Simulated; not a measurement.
# SrCd2Sb2, a composed functional: a self-consistent calculation at fixed positions

Program: an electronic-structure code (development build), plane waves with its own PAW datasets. The cell matches entry 7221362 of the Crystallography Open Database, at 1.012 times its volume per atom.

## Input

Lengths are in Å, energies in eV and positions fractional. Keys for the starting density, mixing and convergence are left out.

```yaml
crystal:
  lattice:
    - [2.363504, 4.093706, 0.0]
    - [-2.363504, 4.093706, 0.0]
    - [0.0, 0.0, 7.851914]
  atoms:
    - { symbol: Sr, position: [0.0, 0.0, 0.0] }
    - { symbol: Cd, position: [0.3333, 0.3334, 0.6308] }
    - { symbol: Cd, position: [0.6667, 0.6666, 0.3692] }
    - { symbol: Sb, position: [0.3333, 0.3334, 0.2508] }
    - { symbol: Sb, position: [0.6667, 0.6666, 0.7492] }
kpoints:
  mp_grid: { grid: [5, 5, 3], shift: [0.0, 0.0, 0.0] }
magnetization:
  spin_polarized: false
scf:
  occupations: { method: fermi_dirac }
  lower_state_search: "off"
hamiltonian:
  pseudopotentials: { kind: paw }
  xc: { exchange: { pbe: 0.41, slater: 0.59 }, correlation: pbe }
basis:
  ecutwfc: 420
```

## Result

- Free energy: -32470.7436 eV per cell, -6494.1487 eV per atom (its zero depends on the PAW datasets)
- Energy extrapolated to zero smearing: -32470.7378 eV per cell
- Valence electrons: 80
- k-points at the start of the run: 24
- Spin: not polarised

Electrons near each atom are the smooth valence density's integral over a sphere (radii in Å: Sr 1.40, Cd 1.40, Sb 1.40). The spheres may overlap, only waves up to 11 Å⁻¹ are summed, and the values aren't ionic charges.

| Atom | Electrons |
|---|---|
| Sr 1 | 8.00 |
| Cd 2 | 18.70 |
| Cd 3 | 18.70 |
| Sb 4 | 13.18 |
| Sb 5 | 13.18 |

Long-wave Fourier components of the smooth valence density, as its integral over the cell times exp(-iG·r), in electrons:

| h k l | d, Å | Re | Im |
|---|---|---|---|
| 0 0 1 | 7.852 | -17.0 | 0.00 |
| 0 1 0 | 4.094 | -20.7 | 0.00 |
| 1 0 0 | 4.094 | -20.7 | 0.00 |
| 1 1 0 | 4.094 | -20.7 | 0.00 |
| 0 0 2 | 3.926 | -17.8 | 0.00 |
| 0 1 1 | 3.630 | 17.1 | 0.00 |
| 0 1 -1 | 3.630 | 14.5 | 0.00 |
| 1 0 1 | 3.630 | 17.1 | 0.00 |
| 1 0 -1 | 3.630 | 14.5 | 0.00 |
| 1 1 1 | 3.630 | 14.5 | 0.00 |
| 1 1 -1 | 3.630 | 17.1 | 0.00 |
| 0 1 2 | 2.833 | -8.45 | 0.00 |
| 0 1 -2 | 2.833 | 35.8 | 0.00 |
| 1 0 2 | 2.833 | -8.47 | 0.00 |

This state isn't known to be the ground state.
